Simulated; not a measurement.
# AgLu, PBE with spin-orbit coupling: a self-consistent calculation at fixed positions

Program: an electronic-structure code (development build), plane waves with its own PAW datasets. The cell is a known structure type with other elements put in, then strained and with its atoms displaced. It was generated, and needn't be a real material.

## Input

Lengths are in Å, energies in eV and positions fractional. Keys for the starting density, mixing and convergence are left out.

```yaml
crystal:
  lattice:
    - [3.66679, 0.025916, 0.034196]
    - [0.025916, 3.642485, 0.053092]
    - [0.034196, 0.053092, 3.690026]
  atoms:
    - { symbol: Ag, position: [0.42694, 0.545393, 0.583507] }
    - { symbol: Lu, position: [0.944785, 0.949913, 0.929266] }
kpoints:
  mp_grid: { grid: [5, 5, 5], shift: [0.0, 0.0, 0.0] }
magnetization:
  noncollinear: true
  spin_orbit: true
scf:
  occupations: { method: fermi_dirac }
hamiltonian:
  pseudopotentials: { kind: paw_fr }
  xc: pbe
basis:
  ecutwfc: 420
```

## Result

- Free energy: -22342.5707 eV per cell, -11171.2854 eV per atom (its zero depends on the PAW datasets)
- Energy extrapolated to zero smearing: -22342.5501 eV per cell
- Valence electrons: 44
- k-points at the start of the run: 63
- Spin: spinor wavefunctions, with every site's spin moment under 0.01 μB

Electrons near each atom are the smooth valence density's integral over a sphere (radii in Å: Ag 1.40, Lu 1.40). The spheres may overlap, only waves up to 11 Å⁻¹ are summed, and the values aren't ionic charges.

| Atom | Electrons |
|---|---|
| Ag 1 | 18.17 |
| Lu 2 | 22.83 |

Long-wave Fourier components of the smooth valence density, as its integral over the cell times exp(-iG·r), in electrons:

| h k l | d, Å | Re | Im |
|---|---|---|---|
| 0 0 1 | 3.688 | 4.75 | 15.4 |
| 1 0 0 | 3.666 | 5.00 | 0.09 |
| 0 1 0 | 3.641 | 4.28 | 9.91 |
| 0 1 1 | 2.629 | 19.2 | 2.66 |
| 1 0 1 | 2.624 | 22.3 | 10.5 |
| 1 1 0 | 2.601 | 23.3 | 11.5 |
| 1 0 -1 | 2.577 | 21.6 | 7.70 |
| 1 -1 0 | 2.566 | 23.6 | 7.98 |
| 0 1 -1 | 2.555 | 26.0 | 0.60 |
| 1 1 1 | 2.160 | -2.43 | 15.3 |
| 1 -1 -1 | 2.114 | 9.63 | -13.8 |
| 1 -1 1 | 2.099 | 3.18 | 4.15 |
| 1 1 -1 | 2.093 | 6.19 | -2.80 |
| 0 0 2 | 1.844 | 10.9 | 2.51 |

This state isn't known to be the ground state.
